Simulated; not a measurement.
# KAlS2O8, BLYP: a self-consistent calculation at fixed positions

Program: an electronic-structure code (development build), plane waves with its own PAW datasets. The cell is a known structure type with other elements put in, at an estimated volume, with no exact symmetry. It was generated, and needn't be a real material.

## Input

Lengths are in Å, energies in eV and positions fractional. Keys for the starting density, mixing and convergence are left out.

```yaml
crystal:
  lattice:
    - [4.66751089, 0.01323461, -0.03738145]
    - [-2.3222938, 4.02187744, 0.04546034]
    - [-0.06322891, 0.05228473, 7.85302723]
  atoms:
    - { symbol: K, position: [0.925505, 0.939266, 0.003423] }
    - { symbol: Al, position: [0.019533, 0.970159, 0.490516] }
    - { symbol: S, position: [0.319165, 0.684395, 0.229067] }
    - { symbol: S, position: [0.727225, 0.328977, 0.793673] }
    - { symbol: O, position: [0.321562, 0.678019, 0.01679] }
    - { symbol: O, position: [0.671599, 0.306755, 0.990386] }
    - { symbol: O, position: [0.292975, 0.287329, 0.317133] }
    - { symbol: O, position: [0.631608, 0.965832, 0.319678] }
    - { symbol: O, position: [0.982852, 0.671102, 0.310707] }
    - { symbol: O, position: [0.376197, 0.358758, 0.682154] }
    - { symbol: O, position: [0.989092, 0.653166, 0.648175] }
    - { symbol: O, position: [0.714375, 0.978532, 0.695642] }
kpoints:
  mp_grid: { grid: [5, 5, 3], shift: [0.0, 0.0, 0.5] }
magnetization:
  spin_polarized: false
scf:
  occupations: { method: gaussian, width: 0.0499 }
  lower_state_search: "off"
hamiltonian:
  pseudopotentials: { kind: paw }
  xc: blyp
basis:
  ecutwfc: 420
```

## Result

- Free energy: -8443.1396 eV per cell, -703.5950 eV per atom (its zero depends on the PAW datasets)
- Energy extrapolated to zero smearing: -8443.1396 eV per cell
- Valence electrons: 72
- k-points at the start of the run: 38
- Spin: not polarised

Electrons near each atom are the smooth valence density's integral over a sphere (radii in Å: K 1.40, Al 1.40, S 1.32, O 0.95). The spheres may overlap, only waves up to 11 Å⁻¹ are summed, and the values aren't ionic charges.

| Atom | Electrons |
|---|---|
| K 1 | 7.99 |
| Al 2 | 2.55 |
| S 3 | 7.01 |
| S 4 | 6.49 |
| O 5 | 5.63 |
| O 6 | 5.72 |
| O 7 | 5.58 |
| O 8 | 5.77 |
| O 9 | 5.72 |
| O 10 | 5.47 |
| O 11 | 5.66 |
| O 12 | 5.54 |

Long-wave Fourier components of the smooth valence density, as the integral over the cell of the density times exp(-iG·r), in electrons:

| h k l | d, Å | Re | Im |
|---|---|---|---|
| 0 0 1 | 7.852 | 4.62 | -1.16 |
| 1 0 0 | 4.049 | 0.60 | 3.94 |
| 0 1 0 | 4.028 | 0.03 | 3.88 |
| 1 -1 0 | 4.028 | -1.56 | 0.51 |
| 0 0 2 | 3.926 | -8.01 | -0.54 |
| 1 -1 -1 | 3.614 | -5.73 | 0.76 |
| 1 0 -1 | 3.609 | 7.13 | 2.84 |
| 0 1 1 | 3.604 | 7.20 | -1.42 |
| 1 0 1 | 3.588 | -9.26 | 3.05 |
| 0 1 -1 | 3.565 | -4.84 | 2.20 |
| 1 -1 1 | 3.554 | 0.63 | 2.90 |
| 1 -1 -2 | 2.841 | -0.85 | -0.52 |
| 0 1 2 | 2.830 | 5.39 | 4.06 |
| 1 0 -2 | 2.829 | 4.47 | 2.59 |

This state isn't known to be the ground state.
